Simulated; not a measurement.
# ReInBa2O6, r2SCAN: a self-consistent calculation at fixed positions

Program: an electronic-structure code (development build), plane waves with its own PAW datasets. The cell is a known structure type with other elements put in, at an estimated volume. It was generated, and needn't be a real material.

## Input

Lengths are in Å, energies in eV and positions fractional. Keys for the starting density, mixing and convergence are left out.

```yaml
crystal:
  lattice:
    - [0.0, 4.12492261, 4.12492261]
    - [4.12492261, 0.0, 4.12492261]
    - [4.12492261, 4.12492261, 0.0]
  atoms:
    - { symbol: Re, position: [0.0, 0.0, 0.0], spin: 2.0 }
    - { symbol: In, position: [0.5, 0.5, 0.5] }
    - { symbol: Ba, position: [0.25, 0.25, 0.25] }
    - { symbol: Ba, position: [0.75, 0.75, 0.75] }
    - { symbol: O, position: [0.761823094, 0.238176906, 0.238176906] }
    - { symbol: O, position: [0.238176906, 0.761823094, 0.761823094] }
    - { symbol: O, position: [0.238176906, 0.761823094, 0.238176906] }
    - { symbol: O, position: [0.761823094, 0.238176906, 0.761823094] }
    - { symbol: O, position: [0.238176906, 0.238176906, 0.761823094] }
    - { symbol: O, position: [0.761823094, 0.761823094, 0.238176906] }
kpoints:
  mp_grid: { grid: [4, 4, 4], shift: [0.0, 0.0, 0.0] }
magnetization:
  spin_polarized: true
scf:
  occupations: { method: fermi_dirac }
hamiltonian:
  pseudopotentials: { kind: paw }
  xc: r2scan
basis:
  ecutwfc: 500
```

## Result

- Free energy: -31841.3715 eV per cell, -3184.1372 eV per atom (its zero depends on the PAW datasets)
- Energy extrapolated to zero smearing: -31841.3095 eV per cell
- Valence electrons: 84
- k-points at the start of the run: 8
- Spin: collinear
- Total spin moment of the cell: about 2.0 μB

Electrons near each atom are the smooth valence density's integral over a sphere (radii in Å: Re 1.40, In 1.40, Ba 1.40, O 0.95). The spheres may overlap, only waves up to 11 Å⁻¹ are summed, and the values aren't ionic charges. The spin moments are the program's own, from other spheres that don't overlap.

| Atom | Electrons | Spin moment, μB |
|---|---|---|
| Re 1 | 14.32 | 0.93 |
| In 2 | 11.62 | 0.00 |
| Ba 3 | 7.37 | 0.01 |
| Ba 4 | 7.37 | 0.01 |
| O 5 | 5.76 | 0.05 |
| O 6 | 5.76 | 0.05 |
| O 7 | 5.76 | 0.05 |
| O 8 | 5.76 | 0.05 |
| O 9 | 5.76 | 0.05 |
| O 10 | 5.76 | 0.05 |

Long-wave Fourier components of the smooth valence density, as the integral over the cell of the density times exp(-iG·r), in electrons:

| h k l | d, Å | Re | Im |
|---|---|---|---|
| 0 0 1 | 4.763 | 3.73 | 0.00 |
| 0 1 0 | 4.763 | 3.73 | 0.00 |
| 1 0 0 | 4.763 | 3.73 | 0.00 |
| 1 1 1 | 4.763 | 3.73 | 0.00 |
| 0 1 1 | 4.125 | 19.5 | 0.00 |
| 1 0 1 | 4.125 | 19.5 | 0.00 |
| 1 1 0 | 4.125 | 19.5 | 0.00 |
| 0 1 -1 | 2.917 | 12.8 | 0.00 |
| 1 0 -1 | 2.917 | 12.8 | 0.00 |
| 1 1 2 | 2.917 | 12.8 | 0.00 |
| 1 2 1 | 2.917 | 12.8 | 0.00 |
| 1 -1 0 | 2.917 | 12.8 | 0.00 |
| 2 1 1 | 2.917 | 12.8 | 0.00 |
| 0 1 2 | 2.487 | -0.44 | 0.00 |

This state isn't known to be the ground state.
